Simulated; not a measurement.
# Cs2F6YK, a composed functional: a self-consistent calculation at fixed positions

Program: an electronic-structure code (development build), plane waves with its own PAW datasets. The cell is a known structure type with other elements put in, at an estimated volume. It was generated, and needn't be a real material.

## Input

Lengths are in Å, energies in eV and positions fractional. Keys for the starting density, mixing and convergence are left out.

```yaml
crystal:
  lattice:
    - [0.0, 4.733497, 4.733497]
    - [4.733497, 0.0, 4.733497]
    - [4.733497, 4.733497, 0.0]
  atoms:
    - { symbol: Cs, position: [0.25, 0.25, 0.25] }
    - { symbol: Cs, position: [0.75, 0.75, 0.75] }
    - { symbol: F, position: [0.78, 0.22, 0.22] }
    - { symbol: F, position: [0.22, 0.78, 0.22] }
    - { symbol: F, position: [0.22, 0.78, 0.78] }
    - { symbol: F, position: [0.78, 0.22, 0.78] }
    - { symbol: F, position: [0.22, 0.22, 0.78] }
    - { symbol: F, position: [0.78, 0.78, 0.22] }
    - { symbol: "Y", position: [0.0, 0.0, 0.0] }
    - { symbol: K, position: [0.5, 0.5, 0.5] }
kpoints:
  mp_grid: { grid: [4, 4, 4], shift: [0.0, 0.0, 0.0] }
magnetization:
  spin_polarized: false
scf:
  occupations: { method: fermi_dirac }
  lower_state_search: "off"
hamiltonian:
  pseudopotentials: { kind: paw }
  xc: { exchange: r2scan, correlation: pbe }
basis:
  ecutwfc: 500
```

## Result

- Free energy: -21649.4694 eV per cell, -2164.9469 eV per atom (its zero depends on the PAW datasets)
- Energy extrapolated to zero smearing: -21649.4694 eV per cell
- Valence electrons: 80
- k-points at the start of the run: 8
- Spin: not polarised

Electrons near each atom are the smooth valence density's integral over a sphere (radii in Å: Cs 1.40, F 0.96, Y 1.40, K 1.40). The spheres may overlap, only waves up to 11 Å⁻¹ are summed, and the values aren't ionic charges.

| Atom | Electrons |
|---|---|
| Cs 1 | 6.69 |
| Cs 2 | 6.69 |
| F 3 | 6.78 |
| F 4 | 6.78 |
| F 5 | 6.78 |
| F 6 | 6.78 |
| F 7 | 6.78 |
| F 8 | 6.78 |
| Y 9 | 9.42 |
| K 10 | 7.86 |

Long-wave Fourier components of the smooth valence density, as its integral over the cell times exp(-iG·r), in electrons:

| h k l | d, Å | Re | Im |
|---|---|---|---|
| 0 0 1 | 5.466 | 8.54 | 0.00 |
| 0 1 0 | 5.466 | 8.54 | 0.00 |
| 1 0 0 | 5.466 | 8.54 | 0.00 |
| 1 1 1 | 5.466 | 8.54 | 0.00 |
| 0 1 1 | 4.734 | 17.4 | 0.00 |
| 1 0 1 | 4.734 | 17.4 | 0.00 |
| 1 1 0 | 4.734 | 17.4 | 0.00 |
| 0 1 -1 | 3.347 | 8.63 | 0.00 |
| 1 0 -1 | 3.347 | 8.63 | 0.00 |
| 1 1 2 | 3.347 | 8.63 | 0.00 |
| 1 2 1 | 3.347 | 8.63 | 0.00 |
| 1 -1 0 | 3.347 | 8.63 | 0.00 |
| 2 1 1 | 3.347 | 8.63 | 0.00 |
| 0 1 2 | 2.854 | -1.58 | 0.00 |

This state isn't known to be the ground state.
